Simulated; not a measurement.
# KF, a composed functional: a self-consistent calculation at fixed positions

Program: an electronic-structure code (development build), plane waves with its own PAW datasets. The cell is a known structure type with other elements put in, at an estimated volume. It was generated, and needn't be a real material.

## Input

Lengths are in Å, energies in eV and positions fractional. Keys for the starting density, mixing and convergence are left out.

```yaml
crystal:
  lattice:
    - [0.0, 2.69523, 2.69523]
    - [2.69523, 0.0, 2.69523]
    - [2.69523, 2.69523, 0.0]
  atoms:
    - { symbol: K, position: [0.0, 0.0, 0.0] }
    - { symbol: F, position: [0.5, 0.5, 0.5] }
kpoints:
  mp_grid: { grid: [6, 6, 6], shift: [0.0, 0.0, 0.0] }
magnetization:
  spin_polarized: false
scf:
  occupations: { method: fermi_dirac }
  lower_state_search: "off"
hamiltonian:
  pseudopotentials: { kind: paw }
  xc: { exchange: { rpw86: 0.76, pbe: 0.24 }, correlation: pbe }
basis:
  ecutwfc: 420
```

## Result

- Free energy: -2367.6708 eV per cell, -1183.8354 eV per atom (its zero depends on the PAW datasets)
- Energy extrapolated to zero smearing: -2367.6708 eV per cell
- Valence electrons: 16
- k-points at the start of the run: 16
- Spin: not polarised

Electrons near each atom are the smooth valence density's integral over a sphere (radii in Å: K 1.40, F 0.96). The spheres may overlap, only waves up to 11 Å⁻¹ are summed, and the values aren't ionic charges.

| Atom | Electrons |
|---|---|
| K 1 | 7.87 |
| F 2 | 6.68 |

Long-wave Fourier components of the smooth valence density, as its integral over the cell times exp(-iG·r), in electrons:

| h k l | d, Å | Re | Im |
|---|---|---|---|
| 0 0 1 | 3.112 | -0.46 | 0.00 |
| 0 1 0 | 3.112 | -0.46 | 0.00 |
| 1 0 0 | 3.112 | -0.46 | 0.00 |
| 1 1 1 | 3.112 | -0.46 | 0.00 |
| 0 1 1 | 2.695 | 9.81 | 0.00 |
| 1 0 1 | 2.695 | 9.81 | 0.00 |
| 1 1 0 | 2.695 | 9.81 | 0.00 |
| 0 1 -1 | 1.906 | 6.41 | 0.00 |
| 1 0 -1 | 1.906 | 6.41 | 0.00 |
| 1 1 2 | 1.906 | 6.41 | 0.00 |
| 1 2 1 | 1.906 | 6.41 | 0.00 |
| 1 -1 0 | 1.906 | 6.41 | 0.00 |
| 2 1 1 | 1.906 | 6.41 | 0.00 |
| 0 1 2 | 1.625 | -1.20 | 0.00 |

This state isn't known to be the ground state.
